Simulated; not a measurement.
# Pd4Ge2S6, r2SCAN: a self-consistent calculation at fixed positions

Program: an electronic-structure code (development build), plane waves with its own PAW datasets. The cell is a known structure type with other elements put in, at an estimated volume. It was generated, and needn't be a real material.

## Input

Lengths are in Å, energies in eV and positions fractional. Keys for the starting density, mixing and convergence are left out.

```yaml
crystal:
  lattice:
    - [6.575385, 0.0, 0.0]
    - [3.287692, -5.760442, 0.0]
    - [2.087772, 0.0, -6.235344]
  atoms:
    - { symbol: Pd, position: [0.91333, 0.17314, 0.50006] }
    - { symbol: Pd, position: [0.08647, 0.82686, 6.0e-05] }
    - { symbol: Pd, position: [0.26812, 0.49354, 0.49537] }
    - { symbol: Pd, position: [0.76166, 0.50646, 0.99537] }
    - { symbol: Ge, position: [0.61403, 0.82826, 0.47698] }
    - { symbol: Ge, position: [0.44229, 0.17174, 0.97698] }
    - { symbol: S, position: [0.3054, 0.1622, 0.35999] }
    - { symbol: S, position: [0.4676, 0.8378, 0.85999] }
    - { symbol: S, position: [0.63438, 0.50884, 0.36828] }
    - { symbol: S, position: [0.14322, 0.49116, 0.86828] }
    - { symbol: S, position: [0.9764, 0.8315, 0.37532] }
    - { symbol: S, position: [0.8079, 0.1685, 0.87532] }
kpoints:
  mp_grid: { grid: [4, 3, 3], shift: [0.5, 0.0, 0.5] }
magnetization:
  spin_polarized: false
scf:
  occupations: { method: fermi_dirac }
  lower_state_search: "off"
hamiltonian:
  pseudopotentials: { kind: paw }
  xc: r2scan
basis:
  ecutwfc: 500
```

## Result

- Free energy: -41986.1795 eV per cell, -3498.8483 eV per atom (its zero depends on the PAW datasets)
- Energy extrapolated to zero smearing: -41986.0693 eV per cell
- Valence electrons: 136
- k-points at the start of the run: 18
- Spin: not polarised

Electrons near each atom are the smooth valence density's integral over a sphere (radii in Å: Pd 1.40, Ge 1.40, S 1.32). The spheres may overlap, only waves up to 11 Å⁻¹ are summed, and the values aren't ionic charges.

| Atom | Electrons |
|---|---|
| Pd 1 | 17.48 |
| Pd 2 | 17.48 |
| Pd 3 | 17.50 |
| Pd 4 | 17.50 |
| Ge 5 | 13.08 |
| Ge 6 | 13.08 |
| S 7 | 5.44 |
| S 8 | 5.44 |
| S 9 | 5.57 |
| S 10 | 5.57 |
| S 11 | 5.56 |
| S 12 | 5.56 |

Long-wave Fourier components of the smooth valence density, as its integral over the cell times exp(-iG·r), in electrons:

| h k l | d, Å | Re | Im |
|---|---|---|---|
| 0 1 0 | 5.760 | -5.21 | 0.00 |
| 1 1 0 | 5.484 | 5.60 | 3.33 |
| 1 0 0 | 5.484 | 5.60 | 3.33 |
| 1 1 1 | 4.843 | -1.67 | -2.42 |
| 1 0 1 | 4.843 | 1.67 | 2.42 |
| 0 1 1 | 4.231 | 2.83 | 6.03 |
| 0 1 -1 | 4.231 | -2.83 | 6.03 |
| 1 1 -1 | 3.644 | 0.13 | -2.28 |
| 1 0 -1 | 3.644 | -0.13 | 2.28 |
| 1 2 0 | 3.270 | 1.05 | -0.21 |
| 1 -1 0 | 3.270 | 1.06 | -0.21 |
| 0 0 2 | 3.118 | 65.2 | 23.3 |
| 2 1 0 | 3.118 | 68.7 | 5.00 |
| 1 2 1 | 3.117 | 18.5 | 66.6 |

This state isn't known to be the ground state.
